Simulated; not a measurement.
# Eu2C4, PBE: a self-consistent calculation at fixed positions

Program: an electronic-structure code (development build), plane waves with its own PAW datasets. The cell is a known structure type with other elements put in, then strained and with its atoms displaced. It was generated, and needn't be a real material.

## Input

Lengths are in Å, energies in eV and positions fractional. Keys for the starting density, mixing and convergence are left out.

```yaml
crystal:
  lattice:
    - [-2.098276, 3.342729, 3.322093]
    - [4.100343, -0.054941, -0.003669]
    - [2.0081, 3.388885, -3.423027]
  atoms:
    - { symbol: Eu, position: [0.291207, 0.043982, 0.196492], spin: 7.0 }
    - { symbol: Eu, position: [0.712185, 0.950776, 0.808305], spin: 7.0 }
    - { symbol: C, position: [0.087824, 0.655891, 0.773668] }
    - { symbol: C, position: [0.727692, 0.669256, 0.424706] }
    - { symbol: C, position: [0.921499, 0.31934, 0.222852] }
    - { symbol: C, position: [0.260632, 0.329417, 0.598585] }
kpoints:
  mp_grid: { grid: [4, 5, 4], shift: [0.5, 0.5, 0.5] }
magnetization:
  spin_polarized: true
scf:
  occupations: { method: gaussian, width: 0.0118 }
hamiltonian:
  pseudopotentials: { kind: paw }
  xc: pbe
basis:
  ecutwfc: 420
```

## Result

- Free energy: -18525.4912 eV per cell, -3087.5819 eV per atom (its zero depends on the PAW datasets)
- Energy extrapolated to zero smearing: -18525.4911 eV per cell
- Valence electrons: 50
- k-points at the start of the run: 40
- Spin: collinear
- Total spin moment of the cell: about 13.9 μB

Electrons near each atom are the smooth valence density's integral over a sphere (radii in Å: Eu 1.40, C 1.06). The spheres may overlap, only waves up to 11 Å⁻¹ are summed, and the values aren't ionic charges. The spin moments are the program's own, from other spheres that don't overlap.

| Atom | Electrons | Spin moment, μB |
|---|---|---|
| Eu 1 | 14.80 | 6.53 |
| Eu 2 | 14.81 | 6.54 |
| C 3 | 3.24 | 0.03 |
| C 4 | 3.21 | 0.04 |
| C 5 | 3.24 | 0.02 |
| C 6 | 3.21 | 0.03 |

Long-wave Fourier components of the smooth valence density, as the integral over the cell of the density times exp(-iG·r), in electrons:

| h k l | d, Å | Re | Im |
|---|---|---|---|
| 0 0 1 | 4.834 | 4.55 | 0.27 |
| 1 0 0 | 4.691 | -1.44 | -0.11 |
| 1 -1 0 | 3.543 | 1.32 | 0.63 |
| 1 -1 -1 | 3.506 | 14.4 | -0.18 |
| 0 1 0 | 3.498 | 15.7 | 0.12 |
| 0 1 1 | 3.460 | 0.90 | -0.74 |
| 1 0 -1 | 3.370 | 13.6 | -0.09 |
| 1 0 1 | 3.364 | -14.7 | 0.35 |
| 1 -1 1 | 2.473 | -16.9 | 0.66 |
| 0 1 -1 | 2.459 | 12.1 | 0.41 |
| 2 -1 0 | 2.436 | -17.6 | 1.10 |
| 1 -1 -2 | 2.435 | 12.0 | -0.16 |
| 2 -1 -1 | 2.425 | -11.2 | -0.03 |
| 0 1 2 | 2.418 | -16.8 | 0.71 |

This state isn't known to be the ground state.
